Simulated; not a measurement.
# Np2Cl8, PBE: a self-consistent calculation at fixed positions

Program: an electronic-structure code (development build), plane waves with its own PAW datasets. The cell matches entry 4031207 of the Crystallography Open Database, at 1.003 times its volume per atom.

## Input

Lengths are in Å, energies in eV and positions fractional. Keys for the starting density, mixing and convergence are left out.

```yaml
crystal:
  lattice:
    - [-4.128676, 4.128676, 3.73182265]
    - [4.128676, -4.128676, 3.73182265]
    - [4.128676, 4.128676, -3.73182265]
  atoms:
    - { symbol: Np, position: [0.125, 0.875, 0.25] }
    - { symbol: Np, position: [0.875, 0.125, 0.75] }
    - { symbol: Cl, position: [0.354, 0.796, 0.558] }
    - { symbol: Cl, position: [0.796, 0.738, 0.442] }
    - { symbol: Cl, position: [0.738, 0.796, 0.942] }
    - { symbol: Cl, position: [0.796, 0.354, 0.058] }
    - { symbol: Cl, position: [0.646, 0.204, 0.442] }
    - { symbol: Cl, position: [0.204, 0.646, 0.942] }
    - { symbol: Cl, position: [0.262, 0.204, 0.058] }
    - { symbol: Cl, position: [0.204, 0.262, 0.558] }
kpoints:
  mp_grid: { grid: [3, 3, 3], shift: [0.0, 0.0, 0.0] }
magnetization:
  spin_polarized: true
scf:
  occupations: { method: fermi_dirac }
hamiltonian:
  pseudopotentials: { kind: paw }
  xc: pbe
basis:
  ecutwfc: 420
```

## Result

- Free energy: -37781.6391 eV per cell, -3778.1639 eV per atom (its zero depends on the PAW datasets)
- Energy extrapolated to zero smearing: -37781.4576 eV per cell
- Valence electrons: 86
- k-points at the start of the run: 14 (the crystal's symmetry wasn't imposed)
- Spin: collinear
- Total spin moment of the cell: about 6.0 μB

Electrons near each atom are the smooth valence density's integral over a sphere (radii in Å: Np 1.40, Cl 1.28). The spheres may overlap, only waves up to 11 Å⁻¹ are summed, and the values aren't ionic charges. The spin moments are the program's own, from other spheres that don't overlap.

| Atom | Electrons | Spin moment, μB |
|---|---|---|
| Np 1 | 11.97 | 2.93 |
| Np 2 | 11.97 | 2.93 |
| Cl 3 | 6.23 | -0.06 |
| Cl 4 | 6.23 | -0.06 |
| Cl 5 | 6.23 | -0.06 |
| Cl 6 | 6.23 | -0.06 |
| Cl 7 | 6.23 | -0.06 |
| Cl 8 | 6.23 | -0.06 |
| Cl 9 | 6.23 | -0.06 |
| Cl 10 | 6.23 | -0.06 |

Long-wave Fourier components of the smooth valence density, as the integral over the cell of the density times exp(-iG·r), in electrons:

| h k l | d, Å | Re | Im |
|---|---|---|---|
| 0 1 0 | 5.537 | 14.5 | 0.00 |
| 0 1 -1 | 5.537 | -14.5 | 0.00 |
| 1 0 0 | 5.537 | 14.5 | 0.00 |
| 1 0 -1 | 5.537 | 14.5 | 0.00 |
| 1 -1 1 | 4.129 | -23.0 | 0.00 |
| 1 -1 -1 | 4.129 | 23.0 | 0.00 |
| 0 1 1 | 3.310 | 1.58 | 0.00 |
| 1 0 1 | 3.310 | -1.58 | 0.00 |
| 1 0 -2 | 3.310 | -1.58 | 0.00 |
| 1 -2 0 | 3.310 | -1.57 | 0.00 |
| 1 -2 1 | 3.310 | -1.58 | 0.00 |
| 2 -1 0 | 3.310 | -1.57 | 0.00 |
| 2 -1 -1 | 3.310 | 1.58 | 0.00 |
| 0 1 -2 | 3.310 | -1.58 | 0.00 |

This state isn't known to be the ground state. An open f shell has many self-consistent states, and a run often ends in a higher one.
